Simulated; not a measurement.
# K2PtS2, PBE: a self-consistent calculation at fixed positions

Program: an electronic-structure code (development build), plane waves with its own PAW datasets. The cell is strained, with displaced atoms. It was generated, and needn't be a real material.

## Input

Lengths are in Å, energies in eV and positions fractional. Keys for the starting density, mixing and convergence are left out.

```yaml
crystal:
  lattice:
    - [-0.007321, -0.001799, 3.587148]
    - [4.704368, -3.547557, 1.785794]
    - [4.688683, 3.51711, -1.804901]
  atoms:
    - { symbol: K, position: [0.401685, 0.713197, 0.628759] }
    - { symbol: K, position: [0.520848, 0.287253, 0.24084] }
    - { symbol: Pt, position: [0.059921, 0.001684, 0.052139] }
    - { symbol: S, position: [0.759566, 0.816464, 0.211356] }
    - { symbol: S, position: [0.274048, 0.197546, 0.795387] }
kpoints:
  mp_grid: { grid: [6, 3, 3], shift: [0.5, 0.0, 0.5] }
magnetization:
  spin_polarized: false
scf:
  occupations: { method: fermi_dirac }
  lower_state_search: "off"
hamiltonian:
  pseudopotentials: { kind: paw }
  xc: pbe
basis:
  ecutwfc: 420
```

## Result

- Free energy: -17405.4760 eV per cell, -3481.0952 eV per atom (its zero depends on the PAW datasets)
- Energy extrapolated to zero smearing: -17405.4754 eV per cell
- Valence electrons: 48
- k-points at the start of the run: 27
- Spin: not polarised

Electrons near each atom are the smooth valence density's integral over a sphere (radii in Å: K 1.40, Pt 1.40, S 1.32). The spheres may overlap, only waves up to 11 Å⁻¹ are summed, and the values aren't ionic charges.

| Atom | Electrons |
|---|---|
| K 1 | 7.90 |
| K 2 | 7.98 |
| Pt 3 | 17.55 |
| S 4 | 5.92 |
| S 5 | 5.46 |

Long-wave Fourier components of the smooth valence density, as the integral over the cell of the density times exp(-iG·r), in electrons:

| h k l | d, Å | Re | Im |
|---|---|---|---|
| 0 1 0 | 5.663 | 15.6 | -0.34 |
| 0 0 1 | 5.627 | 12.5 | -7.05 |
| 0 1 1 | 4.696 | 11.9 | -9.93 |
| 0 1 -1 | 3.531 | 16.7 | -0.60 |
| 1 0 -1 | 3.356 | 5.45 | 0.02 |
| 1 1 0 | 3.346 | 11.2 | -2.12 |
| 1 1 -1 | 3.200 | -1.90 | 1.47 |
| 1 0 0 | 3.197 | 0.91 | -6.61 |
| 0 2 1 | 2.869 | 18.3 | -0.93 |
| 0 1 2 | 2.855 | 14.0 | -0.73 |
| 0 2 0 | 2.831 | -1.81 | 0.13 |
| 0 0 2 | 2.814 | -1.01 | -11.3 |
| 1 -1 -1 | 2.651 | 17.7 | -1.69 |
| 1 0 -2 | 2.645 | 14.5 | -1.82 |

This state isn't known to be the ground state.
